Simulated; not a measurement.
# Au4Sb8, PBE: a self-consistent calculation at fixed positions

Program: an electronic-structure code (development build), plane waves with its own PAW datasets. The cell is strained, with displaced atoms. It was generated, and needn't be a real material.

## Input

Lengths are in Å, energies in eV and positions fractional. Keys for the starting density, mixing and convergence are left out.

```yaml
crystal:
  lattice:
    - [6.3199, -0.083116, 0.238294]
    - [-0.083116, 6.593258, -0.119302]
    - [0.238294, -0.119302, 6.383328]
  atoms:
    - { symbol: Au, position: [0.028381, 0.988522, 0.982163] }
    - { symbol: Au, position: [0.473768, 0.012483, 0.482138] }
    - { symbol: Au, position: [0.449137, 0.501681, 0.997132] }
    - { symbol: Au, position: [0.97468, 0.471478, 0.473927] }
    - { symbol: Sb, position: [0.419201, 0.357102, 0.38356] }
    - { symbol: Sb, position: [0.150017, 0.650755, 0.900185] }
    - { symbol: Sb, position: [0.893959, 0.091793, 0.626447] }
    - { symbol: Sb, position: [0.606522, 0.915247, 0.1503] }
    - { symbol: Sb, position: [0.660306, 0.596299, 0.640476] }
    - { symbol: Sb, position: [0.859865, 0.379675, 0.175962] }
    - { symbol: Sb, position: [0.137059, 0.893233, 0.354322] }
    - { symbol: Sb, position: [0.389555, 0.125932, 0.876883] }
kpoints:
  mp_grid: { grid: [3, 3, 3], shift: [0.5, 0.0, 0.5] }
magnetization:
  spin_polarized: false
scf:
  occupations: { method: fermi_dirac, width: 0.021 }
  lower_state_search: "off"
hamiltonian:
  pseudopotentials: { kind: paw }
  xc: pbe
basis:
  ecutwfc: 420
```

## Result

- Free energy: -104463.6541 eV per cell, -8705.3045 eV per atom (its zero depends on the PAW datasets)
- Energy extrapolated to zero smearing: -104463.6493 eV per cell
- Valence electrons: 196
- k-points at the start of the run: 14
- Spin: not polarised

Electrons near each atom are the smooth valence density's integral over a sphere (radii in Å: Au 1.40, Sb 1.40). The spheres may overlap, only waves up to 11 Å⁻¹ are summed, and the values aren't ionic charges.

| Atom | Electrons |
|---|---|
| Au 1 | 18.31 |
| Au 2 | 18.49 |
| Au 3 | 18.29 |
| Au 4 | 18.50 |
| Sb 5 | 13.35 |
| Sb 6 | 13.49 |
| Sb 7 | 13.27 |
| Sb 8 | 13.40 |
| Sb 9 | 13.37 |
| Sb 10 | 13.58 |
| Sb 11 | 13.41 |
| Sb 12 | 13.38 |

Long-wave Fourier components of the smooth valence density, as its integral over the cell times exp(-iG·r), in electrons:

| h k l | d, Å | Re | Im |
|---|---|---|---|
| 0 1 0 | 6.588 | 5.73 | -5.74 |
| 0 0 1 | 6.367 | -1.45 | -7.55 |
| 1 0 0 | 6.305 | -3.24 | -6.27 |
| 0 1 -1 | 4.661 | 4.82 | 8.78 |
| 1 0 1 | 4.656 | -0.30 | -12.1 |
| 1 -1 0 | 4.610 | -3.56 | -14.0 |
| 1 1 0 | 4.502 | 5.82 | -2.48 |
| 0 1 1 | 4.500 | -2.65 | 9.75 |
| 1 0 -1 | 4.322 | -3.31 | -15.0 |
| 1 -1 1 | 3.883 | 21.0 | 21.2 |
| 1 1 1 | 3.727 | 25.2 | 18.4 |
| 1 1 -1 | 3.627 | 30.2 | 7.04 |
| 1 -1 -1 | 3.601 | 21.7 | -7.16 |
| 0 2 0 | 3.294 | 58.6 | 4.23 |

This state isn't known to be the ground state.
